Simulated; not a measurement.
# Pt4Eu4Ge8, a composed functional: a self-consistent calculation at fixed positions

Program: an electronic-structure code (development build), plane waves with its own PAW datasets. The cell is a known structure type with other elements put in, then strained and with its atoms displaced. It was generated, and needn't be a real material.

## Input

Lengths are in Å, energies in eV and positions fractional. Keys for the starting density, mixing and convergence are left out.

```yaml
crystal:
  lattice:
    - [-0.023994, -0.046939, 9.101118]
    - [4.54967, 0.006149, -0.011836]
    - [2.298489, 8.593172, -4.60037]
  atoms:
    - { symbol: Pt, position: [0.398243, 0.366486, 0.285994] }
    - { symbol: Pt, position: [0.118021, 0.595335, 0.710936] }
    - { symbol: Pt, position: [0.632223, 0.649368, 0.731187] }
    - { symbol: Pt, position: [0.876212, 0.3383, 0.276847] }
    - { symbol: Eu, position: [0.661657, 0.782361, 0.370582] }
    - { symbol: Eu, position: [0.296379, 0.175692, 0.626457] }
    - { symbol: Ge, position: [0.60112, 0.377153, 0.156124] }
    - { symbol: Ge, position: [0.457588, 0.498373, 0.860345] }
    - { symbol: Ge, position: [0.082994, 0.456198, 0.158258] }
    - { symbol: Ge, position: [0.917107, 0.557171, 0.838842] }
    - { symbol: Eu, position: [0.220031, 0.050578, 0.957834] }
    - { symbol: Eu, position: [0.747071, 0.954831, 0.998618] }
    - { symbol: Ge, position: [0.634332, 0.25168, 0.581917] }
    - { symbol: Ge, position: [0.035783, 0.851479, 0.400151] }
    - { symbol: Ge, position: [0.360658, 0.79567, 0.387032] }
    - { symbol: Ge, position: [0.969609, 0.220255, 0.578768] }
kpoints:
  mp_grid: { grid: [3, 4, 2], shift: [0.5, 0.0, 0.5] }
magnetization:
  spin_polarized: false
scf:
  occupations: { method: fermi_dirac }
  lower_state_search: "off"
hamiltonian:
  pseudopotentials: { kind: paw }
  xc: { exchange: { rpbe: 0.24, slater: 0.76 }, correlation: vwn5 }
basis:
  ecutwfc: 420
```

## Result

- Free energy: -117834.0195 eV per cell, -7364.6262 eV per atom (its zero depends on the PAW datasets)
- Energy extrapolated to zero smearing: -117832.2714 eV per cell
- Valence electrons: 252
- k-points at the start of the run: 12
- Spin: not polarised

Electrons near each atom are the smooth valence density's integral over a sphere (radii in Å: Pt 1.40, Eu 1.40, Ge 1.40). The spheres may overlap, only waves up to 11 Å⁻¹ are summed, and the values aren't ionic charges.

| Atom | Electrons |
|---|---|
| Pt 1 | 17.08 |
| Pt 2 | 17.07 |
| Pt 3 | 17.13 |
| Pt 4 | 17.27 |
| Eu 5 | 14.82 |
| Eu 6 | 14.80 |
| Ge 7 | 13.35 |
| Ge 8 | 13.11 |
| Ge 9 | 12.82 |
| Ge 10 | 13.05 |
| Eu 11 | 14.71 |
| Eu 12 | 14.69 |
| Ge 13 | 12.86 |
| Ge 14 | 12.93 |
| Ge 15 | 12.91 |
| Ge 16 | 13.02 |

Long-wave Fourier components of the smooth valence density, as its integral over the cell times exp(-iG·r), in electrons:

| h k l | d, Å | Re | Im |
|---|---|---|---|
| 0 0 1 | 8.566 | -17.6 | -0.20 |
| 1 0 -1 | 8.072 | -7.19 | 0.45 |
| 1 0 0 | 8.003 | -2.34 | 5.05 |
| 1 0 -2 | 4.860 | 4.36 | 7.86 |
| 1 0 1 | 4.815 | 6.71 | 8.31 |
| 2 0 -1 | 4.550 | -35.2 | 3.17 |
| 0 1 1 | 4.400 | -20.6 | -4.50 |
| 0 1 0 | 4.394 | -34.3 | -12.3 |
| 0 0 2 | 4.283 | -28.2 | 10.7 |
| 1 -1 -1 | 4.078 | -0.74 | -11.1 |
| 1 1 0 | 4.061 | -2.53 | -6.09 |
| 2 0 -2 | 4.036 | 20.7 | -10.5 |
| 2 0 0 | 4.002 | 6.91 | -15.3 |
| 1 -1 -2 | 3.692 | 5.03 | -15.3 |

This state isn't known to be the ground state.
